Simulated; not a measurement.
# Pr2TeSe2, a composed functional: a self-consistent calculation at fixed positions

Program: an electronic-structure code (development build), plane waves with its own PAW datasets. The cell is a known structure type with other elements put in, at an estimated volume. It was generated, and needn't be a real material.

## Input

Lengths are in Å, energies in eV and positions fractional. Keys for the starting density, mixing and convergence are left out.

```yaml
crystal:
  lattice:
    - [0.0, 4.49799277, 0.0]
    - [4.49799277, 0.0, 0.0]
    - [2.24899588, 2.24899588, -7.14928002]
  atoms:
    - { symbol: Pr, position: [0.344, 0.344, 0.312] }
    - { symbol: Pr, position: [0.656, 0.656, 0.688] }
    - { symbol: Te, position: [0.0, 0.0, 0.0] }
    - { symbol: Se, position: [0.25, 0.75, 0.5] }
    - { symbol: Se, position: [0.75, 0.25, 0.5] }
kpoints:
  mp_grid: { grid: [4, 4, 3], shift: [0.5, 0.5, 0.0] }
magnetization:
  spin_polarized: false
scf:
  occupations: { method: fermi_dirac, width: 0.0116 }
  lower_state_search: "off"
hamiltonian:
  pseudopotentials: { kind: paw }
  xc: { exchange: { b88: 0.72, pbe: 0.28 }, correlation: pbe }
basis:
  ecutwfc: 420
```

## Result

- Free energy: -31859.6788 eV per cell, -6371.9358 eV per atom (its zero depends on the PAW datasets)
- Energy extrapolated to zero smearing: -31859.6654 eV per cell
- Valence electrons: 74
- k-points at the start of the run: 16
- Spin: not polarised

Electrons near each atom are the smooth valence density's integral over a sphere (radii in Å: Pr 1.40, Te 1.40, Se 1.40). The spheres may overlap, only waves up to 11 Å⁻¹ are summed, and the values aren't ionic charges.

| Atom | Electrons |
|---|---|
| Pr 1 | 10.69 |
| Pr 2 | 10.69 |
| Te 3 | 14.04 |
| Se 4 | 15.54 |
| Se 5 | 15.54 |

Long-wave Fourier components of the smooth valence density, as its integral over the cell times exp(-iG·r), in electrons:

| h k l | d, Å | Re | Im |
|---|---|---|---|
| 0 0 1 | 7.149 | -23.6 | 0.00 |
| 0 1 0 | 4.291 | 3.03 | 0.00 |
| 1 0 0 | 4.291 | 3.03 | 0.00 |
| 0 1 1 | 4.291 | 3.03 | 0.00 |
| 1 0 1 | 4.291 | 3.03 | 0.00 |
| 0 0 2 | 3.575 | 25.2 | 0.00 |
| 0 1 -1 | 3.271 | 22.5 | 0.00 |
| 1 0 -1 | 3.271 | 22.5 | 0.00 |
| 0 1 2 | 3.271 | 22.5 | 0.00 |
| 1 0 2 | 3.271 | 22.5 | 0.00 |
| 1 1 1 | 3.181 | -0.78 | 0.00 |
| 1 -1 0 | 3.181 | -0.78 | 0.00 |
| 1 1 2 | 2.906 | 26.4 | 0.00 |
| 1 1 0 | 2.906 | 26.4 | 0.00 |

This state isn't known to be the ground state.
